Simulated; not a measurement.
# Mn4C4O12, PBE +U: a self-consistent calculation at fixed positions

Program: an electronic-structure code (development build), plane waves with its own PAW datasets. The cell is a known structure type with other elements put in, at an estimated volume. It was generated, and needn't be a real material.

## Input

Lengths are in Å, energies in eV and positions fractional. Keys for the starting density, mixing and convergence are left out.

```yaml
crystal:
  lattice:
    - [0.0, 7.68368594, 0.0]
    - [-2.21808923, 1.28061399, 4.27489774]
    - [2.21808923, 1.28061399, 4.27489774]
  atoms:
    - { symbol: Mn, position: [0.0, 0.0, 0.0], spin: 4.5 }
    - { symbol: Mn, position: [0.5, 0.5, 0.5], spin: 4.5 }
    - { symbol: Mn, position: [0.25, 0.25, 0.25], spin: -4.5 }
    - { symbol: Mn, position: [0.75, 0.75, 0.75], spin: -4.5 }
    - { symbol: C, position: [0.375, 0.875, 0.875] }
    - { symbol: C, position: [0.875, 0.375, 0.375] }
    - { symbol: C, position: [0.125, 0.625, 0.625] }
    - { symbol: C, position: [0.625, 0.125, 0.125] }
    - { symbol: O, position: [0.375, 0.586, 0.164] }
    - { symbol: O, position: [0.875, 0.086, 0.664] }
    - { symbol: O, position: [0.0195, 0.5195, 0.2305] }
    - { symbol: O, position: [0.5195, 0.0195, 0.7305] }
    - { symbol: O, position: [0.2305, 0.0195, 0.7305] }
    - { symbol: O, position: [0.7305, 0.5195, 0.2305] }
    - { symbol: O, position: [0.125, 0.914, 0.336] }
    - { symbol: O, position: [0.625, 0.414, 0.836] }
    - { symbol: O, position: [0.4805, 0.9805, 0.2695] }
    - { symbol: O, position: [0.9805, 0.4805, 0.7695] }
    - { symbol: O, position: [0.2695, 0.4805, 0.7695] }
    - { symbol: O, position: [0.7695, 0.9805, 0.2695] }
kpoints:
  mp_grid: { grid: [3, 5, 5], shift: [0.0, 0.5, 0.5] }
magnetization:
  spin_polarized: true
scf:
  occupations: { method: fermi_dirac }
hamiltonian:
  pseudopotentials: { kind: paw }
  xc: pbe
  hubbard:
    projectors: all-electron-ortho-atomic
    sites: [{ species: Mn, l: d, u_eff: 1.31 }]
basis:
  ecutwfc: 420
```

## Result

- Free energy: -23394.3252 eV per cell, -1169.7163 eV per atom (its zero depends on the PAW datasets)
- Energy extrapolated to zero smearing: -23394.3173 eV per cell
- Valence electrons: 148
- k-points at the start of the run: 38
- Spin: collinear
- Total spin moment of the cell: about 0.0 μB

Electrons near each atom are the smooth valence density's integral over a sphere (radii in Å: Mn 1.40, C 1.06, O 0.95). The spheres may overlap, only waves up to 11 Å⁻¹ are summed, and the values aren't ionic charges. The spin moments are the program's own, from other spheres that don't overlap.

| Atom | Electrons | Spin moment, μB |
|---|---|---|
| Mn 1 | 15.84 | 3.56 |
| Mn 2 | 15.84 | 3.56 |
| Mn 3 | 15.84 | -3.56 |
| Mn 4 | 15.84 | -3.56 |
| C 5 | 6.08 | 0.00 |
| C 6 | 6.08 | 0.00 |
| C 7 | 6.08 | 0.00 |
| C 8 | 6.08 | 0.00 |
| O 9 | 6.13 | 0.00 |
| O 10 | 6.13 | 0.00 |
| O 11 | 6.13 | 0.00 |
| O 12 | 6.13 | 0.00 |
| O 13 | 6.13 | 0.00 |
| O 14 | 6.13 | 0.00 |
| O 15 | 6.13 | 0.00 |
| O 16 | 6.13 | 0.00 |
| O 17 | 6.13 | 0.00 |
| O 18 | 6.13 | 0.00 |
| O 19 | 6.13 | 0.00 |
| O 20 | 6.13 | 0.00 |

Long-wave Fourier components of the smooth valence density, as its integral over the cell times exp(-iG·r), in electrons:

| h k l | d, Å | Re | Im |
|---|---|---|---|
| 1 0 -1 | 3.296 | 25.0 | 0.00 |
| 1 -1 0 | 3.296 | 25.0 | 0.00 |
| 2 1 1 | 3.296 | 25.0 | 0.00 |
| 2 -1 -1 | 2.462 | 50.7 | 0.00 |
| 1 1 2 | 2.462 | 50.7 | 0.00 |
| 1 2 1 | 2.462 | 50.7 | 0.00 |
| 0 1 -1 | 2.218 | 19.9 | 0.00 |
| 3 0 1 | 2.218 | 19.9 | 0.00 |
| 3 1 0 | 2.218 | 19.9 | 0.00 |
| 0 2 2 | 2.137 | -12.6 | 0.00 |
| 0 0 2 | 1.969 | -29.1 | 0.00 |
| 0 2 0 | 1.969 | 29.1 | 0.00 |
| 3 0 -1 | 1.969 | 29.1 | 0.00 |
| 3 -1 0 | 1.969 | -29.1 | 0.00 |

This state isn't known to be the ground state.
